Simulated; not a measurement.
# Sn2Cd2Se8Li4, a composed functional: a self-consistent calculation at fixed positions

Program: an electronic-structure code (development build), plane waves with its own PAW datasets. The cell is a known structure type with other elements put in, then strained and with its atoms displaced. It was generated, and needn't be a real material.

## Input

Lengths are in Å, energies in eV and positions fractional. Keys for the starting density, mixing and convergence are left out.

```yaml
crystal:
  lattice:
    - [8.11782, 0.001555, -0.000671]
    - [0.001362, 7.111507, -0.002767]
    - [-0.000548, -0.002576, 6.646251]
  atoms:
    - { symbol: Sn, position: [0.521438, 0.160785, 0.816265] }
    - { symbol: Sn, position: [0.003872, 0.838376, 0.318507] }
    - { symbol: Cd, position: [0.510388, 0.850604, 0.297297] }
    - { symbol: Cd, position: [0.002591, 0.176879, 0.775131] }
    - { symbol: Se, position: [0.502349, 0.198843, 0.17544] }
    - { symbol: Se, position: [0.020191, 0.816082, 0.682478] }
    - { symbol: Se, position: [0.522328, 0.837138, 0.668866] }
    - { symbol: Se, position: [0.980462, 0.156302, 0.16922] }
    - { symbol: Se, position: [0.264363, 0.35057, 0.703495] }
    - { symbol: Se, position: [0.231222, 0.678898, 0.212608] }
    - { symbol: Se, position: [0.759509, 0.322555, 0.671259] }
    - { symbol: Se, position: [0.745333, 0.655598, 0.185474] }
    - { symbol: Li, position: [0.264355, 0.339331, 0.343025] }
    - { symbol: Li, position: [0.269511, 0.631858, 0.785872] }
    - { symbol: Li, position: [0.763319, 0.324125, 0.292184] }
    - { symbol: Li, position: [0.737285, 0.666394, 0.798097] }
kpoints:
  mp_grid: { grid: [3, 3, 3], shift: [0.5, 0.0, 0.5] }
magnetization:
  spin_polarized: false
scf:
  occupations: { method: fermi_dirac }
  lower_state_search: "off"
hamiltonian:
  pseudopotentials: { kind: paw }
  xc: { exchange: r2scan, correlation: pbe }
basis:
  ecutwfc: 500
```

## Result

- Free energy: -73267.3372 eV per cell, -4579.2086 eV per atom (its zero depends on the PAW datasets)
- Energy extrapolated to zero smearing: -73267.3372 eV per cell
- Valence electrons: 208
- k-points at the start of the run: 14
- Spin: not polarised

Electrons near each atom are the smooth valence density's integral over a sphere (radii in Å: Sn 1.40, Cd 1.40, Se 1.40, Li 1.40). The spheres may overlap, only waves up to 11 Å⁻¹ are summed, and the values aren't ionic charges.

| Atom | Electrons |
|---|---|
| Sn 1 | 12.33 |
| Sn 2 | 12.46 |
| Cd 3 | 18.87 |
| Cd 4 | 18.92 |
| Se 5 | 15.25 |
| Se 6 | 15.20 |
| Se 7 | 15.24 |
| Se 8 | 15.19 |
| Se 9 | 15.27 |
| Se 10 | 15.31 |
| Se 11 | 15.31 |
| Se 12 | 15.17 |
| Li 13 | 2.79 |
| Li 14 | 3.12 |
| Li 15 | 3.09 |
| Li 16 | 2.88 |

Long-wave Fourier components of the smooth valence density, as its integral over the cell times exp(-iG·r), in electrons:

| h k l | d, Å | Re | Im |
|---|---|---|---|
| 1 0 0 | 8.118 | 0.46 | 4.74 |
| 0 1 0 | 7.112 | 23.0 | -1.68 |
| 0 0 1 | 6.646 | -4.77 | 0.37 |
| 1 1 0 | 5.350 | 3.38 | -3.28 |
| 1 -1 0 | 5.348 | -4.57 | 10.1 |
| 1 0 -1 | 5.143 | -1.87 | -10.2 |
| 1 0 1 | 5.142 | 2.32 | 13.3 |
| 0 1 -1 | 4.858 | -38.8 | -15.1 |
| 0 1 1 | 4.854 | 37.1 | -19.4 |
| 1 1 -1 | 4.169 | -0.20 | -0.69 |
| 1 -1 1 | 4.168 | -2.28 | 1.96 |
| 1 1 1 | 4.166 | -0.21 | 3.27 |
| 1 -1 -1 | 4.166 | 11.3 | -8.69 |
| 2 0 0 | 4.059 | 41.3 | -8.72 |

This state isn't known to be the ground state.
